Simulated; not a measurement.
# S4Tl2In2AsSb, a composed functional: a self-consistent calculation at fixed positions

Program: an electronic-structure code (development build), plane waves with its own PAW datasets. The cell is a stack of two films. It was generated, and needn't be a real material.

## Input

Lengths are in Å, energies in eV and positions fractional. Keys for the starting density, mixing and convergence are left out.

```yaml
crystal:
  lattice:
    - [3.904987, 0.043894, -0.011654]
    - [-1.99223, -3.66283, 0.075568]
    - [-0.053754, -0.355337, 18.488318]
  atoms:
    - { symbol: S, position: [0.603418, 0.833173, 0.571121] }
    - { symbol: S, position: [0.306764, 0.182252, 0.194303] }
    - { symbol: S, position: [0.674224, 0.841694, 0.06045] }
    - { symbol: S, position: [0.29878, 0.163843, 0.439185] }
    - { symbol: Tl, position: [0.639382, 0.820796, 0.317044] }
    - { symbol: Tl, position: [0.301976, 0.166864, 0.688832] }
    - { symbol: In, position: [0.954926, 0.500597, 0.134496] }
    - { symbol: In, position: [0.959211, 0.463869, 0.499688] }
    - { symbol: As, position: [0.873828, 0.003928, 0.825618] }
    - { symbol: Sb, position: [0.582164, 0.398702, 0.933942] }
kpoints:
  mp_grid: { grid: [5, 5, 1], shift: [0.5, 0.5, 0.0] }
magnetization:
  spin_polarized: false
scf:
  occupations: { method: fermi_dirac }
  lower_state_search: "off"
hamiltonian:
  pseudopotentials: { kind: paw }
  xc: { exchange: { rpw86: 0.6, pbe: 0.4 }, correlation: pbe }
basis:
  ecutwfc: 420
```

## Result

- Free energy: -49275.9035 eV per cell, -4927.5903 eV per atom (its zero depends on the PAW datasets)
- Energy extrapolated to zero smearing: -49275.8710 eV per cell
- Valence electrons: 106
- k-points at the start of the run: 13
- Spin: not polarised

Electrons near each atom are the smooth valence density's integral over a sphere (radii in Å: S 1.32, Tl 1.40, In 1.40, As 1.40, Sb 1.40). The spheres may overlap, only waves up to 11 Å⁻¹ are summed, and the values aren't ionic charges.

| Atom | Electrons |
|---|---|
| S 1 | 5.29 |
| S 2 | 5.36 |
| S 3 | 5.26 |
| S 4 | 5.36 |
| Tl 5 | 11.15 |
| Tl 6 | 11.17 |
| In 7 | 11.44 |
| In 8 | 11.44 |
| As 9 | 13.72 |
| Sb 10 | 12.80 |

Long-wave Fourier components of the smooth valence density, as its integral over the cell times exp(-iG·r), in electrons:

| h k l | d, Å | Re | Im |
|---|---|---|---|
| 0 0 1 | 18.478 | 2.72 | 2.40 |
| 0 0 2 | 9.239 | 2.44 | 2.74 |
| 0 0 3 | 6.159 | -14.5 | 1.02 |
| 0 0 4 | 4.620 | -5.41 | 2.18 |
| 0 0 5 | 3.696 | -19.3 | 6.54 |
| 0 1 0 | 3.638 | 0.54 | -8.20 |
| 0 1 1 | 3.596 | 8.08 | 9.37 |
| 0 1 -1 | 3.544 | -15.1 | -14.0 |
| 1 -1 0 | 3.472 | 10.2 | -1.07 |
| 0 1 2 | 3.430 | -22.6 | 7.49 |
| 1 -1 -1 | 3.427 | 3.32 | -17.9 |
| 1 0 0 | 3.409 | 1.41 | 14.2 |
| 1 -1 1 | 3.398 | 9.92 | 7.19 |
| 1 0 1 | 3.361 | -1.03 | 10.8 |

This state isn't known to be the ground state.
